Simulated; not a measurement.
# F3Mo, r2SCAN with spin-orbit coupling: a self-consistent calculation at fixed positions

Program: an electronic-structure code (development build), plane waves with its own PAW datasets. The cell is strained, with displaced atoms. It was generated, and needn't be a real material.

## Input

Lengths are in Å, energies in eV and positions fractional. Keys for the starting density, mixing and convergence are left out.

```yaml
crystal:
  lattice:
    - [3.760533, -0.013291, -0.01287]
    - [-0.013291, 3.777083, -0.009661]
    - [-0.01287, -0.009661, 3.814832]
  atoms:
    - { symbol: F, position: [0.503665, 0.972169, 0.025111] }
    - { symbol: F, position: [0.004492, 0.473784, 0.009544] }
    - { symbol: F, position: [0.999544, 0.970758, 0.49011] }
    - { symbol: Mo, position: [3.0e-06, 0.980859, 0.038299], spin: 2, spin_axis: [0.74556, -0.16686, -0.64521] }
kpoints:
  mp_grid: { grid: [5, 5, 5], shift: [0.0, 0.0, 0.5] }
magnetization:
  noncollinear: true
  spin_orbit: true
scf:
  occupations: { method: fermi_dirac }
hamiltonian:
  pseudopotentials: { kind: paw_fr }
  xc: r2scan
basis:
  ecutwfc: 500
```

## Result

- Free energy: -7390.0383 eV per cell, -1847.5096 eV per atom (its zero depends on the PAW datasets)
- Energy extrapolated to zero smearing: -7390.0333 eV per cell
- Valence electrons: 35
- k-points at the start of the run: 125
- Spin: spinor wavefunctions
- Total spin moment of the cell: about (2.2, -0.5, -1.9) μB

Electrons near each atom are the smooth valence density's integral over a sphere (radii in Å: F 0.96, Mo 1.40). The spheres may overlap, only waves up to 11 Å⁻¹ are summed, and the values aren't ionic charges. The spin moments are the program's own, under a smooth weight round each atom that overlaps its neighbours', so an atom can show some of a neighbour's spin and they needn't add up to the total.

| Atom | Electrons | Spin moment (x, y, z), μB |
|---|---|---|
| F 1 | 6.93 | 0.38, -0.09, -0.33 |
| F 2 | 6.92 | 0.37, -0.08, -0.32 |
| F 3 | 6.97 | 0.39, -0.09, -0.34 |
| Mo 4 | 14.27 | 1.51, -0.34, -1.30 |

Long-wave Fourier components of the smooth valence density, as the integral over the cell of the density times exp(-iG·r), in electrons:

| h k l | d, Å | Re | Im |
|---|---|---|---|
| 0 0 1 | 3.815 | 15.1 | -3.90 |
| 0 1 0 | 3.777 | 15.1 | 2.28 |
| 1 0 0 | 3.760 | 15.3 | -0.02 |
| 0 1 -1 | 2.691 | 1.17 | 2.35 |
| 1 0 -1 | 2.687 | 1.58 | 1.43 |
| 0 1 1 | 2.677 | 1.83 | -2.54 |
| 1 -1 0 | 2.674 | 1.75 | 0.26 |
| 1 0 1 | 2.669 | 1.57 | -1.50 |
| 1 1 0 | 2.655 | 1.62 | 0.29 |
| 1 -1 -1 | 2.191 | -7.81 | 2.47 |
| 1 -1 1 | 2.189 | -7.82 | 1.28 |
| 1 1 -1 | 2.188 | -7.94 | -0.87 |
| 1 1 1 | 2.171 | -7.79 | -2.02 |
| 0 0 2 | 1.907 | 14.9 | -3.03 |

This state isn't known to be the ground state.
